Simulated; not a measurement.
# Pb2CoTeO6, r2SCAN: a self-consistent calculation at fixed positions

Program: an electronic-structure code (development build), plane waves with its own PAW datasets. The cell is a slab in vacuum. It was generated, and needn't be a real material.

## Input

Lengths are in Å, energies in eV and positions fractional. Keys for the starting density, mixing and convergence are left out.

```yaml
crystal:
  lattice:
    - [5.714883, 0.0, 0.0]
    - [-2.779951, 4.797128, 0.0]
    - [0.0, 0.0, 20.58419459]
  atoms:
    - { symbol: Pb, position: [0.061844, 0.933253, 0.58138307] }
    - { symbol: Pb, position: [0.376958, 0.589481, 0.47283744] }
    - { symbol: Co, position: [0.058016, 0.964267, 0.41293819] }
    - { symbol: Te, position: [0.718208, 0.250657, 0.52596054] }
    - { symbol: O, position: [0.451513, 0.178966, 0.47265391] }
    - { symbol: O, position: [0.527904, 0.000212, 0.58706181] }
    - { symbol: O, position: [0.996828, 0.394263, 0.56785394] }
    - { symbol: O, position: [0.882264, 0.623455, 0.47170245] }
    - { symbol: O, position: [0.884902, 0.105292, 0.48983483] }
    - { symbol: O, position: [0.548669, 0.407416, 0.56794101] }
kpoints:
  mp_grid: { grid: [4, 4, 1], shift: [0.0, 0.5, 0.0] }
magnetization:
  spin_polarized: false
scf:
  occupations: { method: fermi_dirac }
  lower_state_search: "off"
hamiltonian:
  pseudopotentials: { kind: paw }
  xc: r2scan
efield:
  axis: 3
  dipole_correction: true
basis:
  ecutwfc: 500
```

## Result

- Free energy: -39363.6664 eV per cell, -3936.3666 eV per atom (its zero depends on the PAW datasets)
- Energy extrapolated to zero smearing: -39363.5341 eV per cell
- Valence electrons: 97
- k-points at the start of the run: 8
- Spin: not polarised

Electrons near each atom are the smooth valence density's integral over a sphere (radii in Å: Pb 1.40, Co 1.39, Te 1.40, O 0.95). The spheres may overlap, only waves up to 11 Å⁻¹ are summed, and the values aren't ionic charges.

| Atom | Electrons |
|---|---|
| Pb 1 | 11.71 |
| Pb 2 | 11.74 |
| Co 3 | 16.00 |
| Te 4 | 17.51 |
| O 5 | 5.85 |
| O 6 | 5.78 |
| O 7 | 6.02 |
| O 8 | 5.63 |
| O 9 | 5.94 |
| O 10 | 5.76 |

Long-wave Fourier components of the smooth valence density, as its integral over the cell times exp(-iG·r), in electrons:

| h k l | d, Å | Re | Im |
|---|---|---|---|
| 0 0 1 | 20.584 | -89.2 | 3.88 |
| 0 0 2 | 10.292 | 68.3 | -6.44 |
| 0 0 3 | 6.861 | -40.6 | 6.85 |
| 0 0 4 | 5.146 | 13.8 | -5.06 |
| 1 0 0 | 4.945 | 11.3 | 4.01 |
| 1 -1 0 | 4.875 | 3.41 | -13.6 |
| 1 0 1 | 4.808 | -13.5 | -9.26 |
| 1 0 -1 | 4.808 | -4.34 | -0.39 |
| 0 1 0 | 4.797 | 14.2 | -9.95 |
| 1 -1 1 | 4.744 | -1.97 | 3.13 |
| 1 -1 -1 | 4.744 | -1.51 | 19.7 |
| 0 1 1 | 4.672 | -6.23 | 8.00 |
| 0 1 -1 | 4.672 | -15.8 | 12.4 |
| 1 0 2 | 4.457 | 11.0 | 14.1 |

This state isn't known to be the ground state.
